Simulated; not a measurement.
# Pb4O4H2I2, a composed functional: a self-consistent calculation at fixed positions

Program: an electronic-structure code (development build), plane waves with its own PAW datasets. The cell is a known structure type with other elements put in, at an estimated volume, with no exact symmetry. It was generated, and needn't be a real material.

## Input

Lengths are in Å, energies in eV and positions fractional. Keys for the starting density, mixing and convergence are left out.

```yaml
crystal:
  lattice:
    - [0.00273163, 4.00124441, 0.0833448]
    - [6.53482405, -1.99605188, -0.00563405]
    - [3.17381053, -0.18017696, -8.8925537]
  atoms:
    - { symbol: Pb, position: [0.656885, 0.298412, 0.462213] }
    - { symbol: Pb, position: [0.354905, 0.706463, 0.533069] }
    - { symbol: Pb, position: [0.648086, 0.319743, 0.862969] }
    - { symbol: Pb, position: [0.339104, 0.671859, 0.146217] }
    - { symbol: O, position: [0.753813, 0.496433, 0.616752] }
    - { symbol: O, position: [0.264751, 0.511121, 0.393363] }
    - { symbol: O, position: [0.74169, 0.481863, 0.175549] }
    - { symbol: O, position: [0.243455, 0.521165, 0.832305] }
    - { symbol: H, position: [0.69977, 0.382156, 0.117964] }
    - { symbol: H, position: [0.318068, 0.62003, 0.888331] }
    - { symbol: I, position: [0.487192, 0.975187, 0.766801] }
    - { symbol: I, position: [0.488559, 0.007099, 0.233263] }
kpoints:
  mp_grid: { grid: [5, 3, 2], shift: [0.5, 0.5, 0.5] }
magnetization:
  spin_polarized: false
scf:
  occupations: { method: fermi_dirac, width: 0.064 }
  lower_state_search: "off"
hamiltonian:
  pseudopotentials: { kind: paw }
  xc: { exchange: slater, correlation: lda }
basis:
  ecutwfc: 420
```

## Result

- Free energy: -63370.8546 eV per cell, -5280.9046 eV per atom (its zero depends on the PAW datasets)
- Energy extrapolated to zero smearing: -63370.8546 eV per cell
- Valence electrons: 116
- k-points at the start of the run: 15
- Spin: not polarised

Electrons near each atom are the smooth valence density's integral over a sphere (radii in Å: Pb 1.40, O 0.95, H 0.66, I 1.40). The spheres may overlap, only waves up to 11 Å⁻¹ are summed, and the values aren't ionic charges.

| Atom | Electrons |
|---|---|
| Pb 1 | 12.03 |
| Pb 2 | 12.11 |
| Pb 3 | 12.11 |
| Pb 4 | 12.19 |
| O 5 | 5.61 |
| O 6 | 5.66 |
| O 7 | 5.81 |
| O 8 | 5.80 |
| H 9 | 1.03 |
| H 10 | 1.08 |
| I 11 | 15.27 |
| I 12 | 15.32 |

Long-wave Fourier components of the smooth valence density, as its integral over the cell times exp(-iG·r), in electrons:

| h k l | d, Å | Re | Im |
|---|---|---|---|
| 0 0 1 | 8.904 | -7.53 | -0.66 |
| 0 1 0 | 6.167 | -11.5 | 1.86 |
| 0 1 1 | 6.104 | 12.0 | -0.26 |
| 0 0 2 | 4.452 | -15.5 | 0.94 |
| 0 1 -1 | 4.430 | -0.64 | -1.09 |
| 0 1 2 | 4.359 | -1.87 | -2.01 |
| 1 0 0 | 3.821 | -46.3 | -1.84 |
| 1 -1 0 | 3.787 | -46.0 | -0.40 |
| 1 -1 -1 | 3.676 | -1.80 | -0.60 |
| 1 0 1 | 3.594 | -3.73 | 0.02 |
| 1 0 -1 | 3.433 | 5.90 | -0.99 |
| 1 -1 1 | 3.321 | 5.14 | -0.84 |
| 0 2 1 | 3.268 | -3.48 | -0.58 |
| 0 1 -2 | 3.149 | -37.4 | -1.48 |

This state isn't known to be the ground state.
